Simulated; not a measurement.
# Rh2Se4Pb, a composed functional: a self-consistent calculation at fixed positions

Program: an electronic-structure code (development build), plane waves with its own PAW datasets. The cell is a known structure type with other elements put in, then strained and with its atoms displaced. It was generated, and needn't be a real material.

## Input

Lengths are in Å, energies in eV and positions fractional. Keys for the starting density, mixing and convergence are left out.

```yaml
crystal:
  lattice:
    - [-0.054891, 5.805777, -0.035408]
    - [5.870244, -0.054891, 0.014519]
    - [2.893983, 2.908837, -5.4335]
  atoms:
    - { symbol: Rh, position: [0.724026, 0.231142, 0.506645] }
    - { symbol: Se, position: [0.402794, 0.383815, 0.751883] }
    - { symbol: Se, position: [0.619996, 0.12921, 0.23009] }
    - { symbol: Se, position: [0.869664, 0.855182, 0.759546] }
    - { symbol: Se, position: [0.150378, 0.647595, 0.246046] }
    - { symbol: Rh, position: [0.49657, 0.479914, 0.004162] }
    - { symbol: Pb, position: [0.003229, 0.013104, 0.994296] }
kpoints:
  mp_grid: { grid: [4, 4, 4], shift: [0.0, 0.5, 0.0] }
magnetization:
  spin_polarized: false
scf:
  occupations: { method: gaussian, width: 0.1929 }
  lower_state_search: "off"
hamiltonian:
  pseudopotentials: { kind: paw }
  xc: { exchange: { rpbe: 0.69, slater: 0.31 }, correlation: pbe }
basis:
  ecutwfc: 420
```

## Result

- Free energy: -46238.0551 eV per cell, -6605.4364 eV per atom (its zero depends on the PAW datasets)
- Energy extrapolated to zero smearing: -46238.0015 eV per cell
- Valence electrons: 112
- k-points at the start of the run: 32
- Spin: not polarised

Electrons near each atom are the smooth valence density's integral over a sphere (radii in Å: Rh 1.40, Se 1.40, Pb 1.40). The spheres may overlap, only waves up to 11 Å⁻¹ are summed, and the values aren't ionic charges.

| Atom | Electrons |
|---|---|
| Rh 1 | 16.08 |
| Se 2 | 15.25 |
| Se 3 | 15.21 |
| Se 4 | 15.04 |
| Se 5 | 14.94 |
| Rh 6 | 16.38 |
| Pb 7 | 12.34 |

Long-wave Fourier components of the smooth valence density, as its integral over the cell times exp(-iG·r), in electrons:

| h k l | d, Å | Re | Im |
|---|---|---|---|
| 0 0 1 | 5.423 | 14.2 | 0.71 |
| 0 1 0 | 5.172 | -2.26 | -14.2 |
| 0 1 1 | 5.152 | -3.69 | 8.95 |
| 1 0 1 | 5.144 | -6.32 | -12.5 |
| 1 0 0 | 5.092 | -9.58 | 14.0 |
| 1 -1 0 | 4.167 | 9.35 | -4.61 |
| 1 1 1 | 4.089 | 9.61 | -2.17 |
| 1 -1 1 | 3.324 | 32.2 | 45.0 |
| 1 -1 -1 | 3.285 | 28.1 | -45.4 |
| 1 1 2 | 3.273 | 28.3 | -41.5 |
| 1 1 0 | 3.257 | 34.3 | 48.6 |
| 1 0 2 | 3.086 | -0.59 | 13.8 |
| 0 1 -1 | 3.085 | -3.37 | 10.2 |
| 0 1 2 | 3.071 | -4.50 | -15.0 |

This state isn't known to be the ground state.
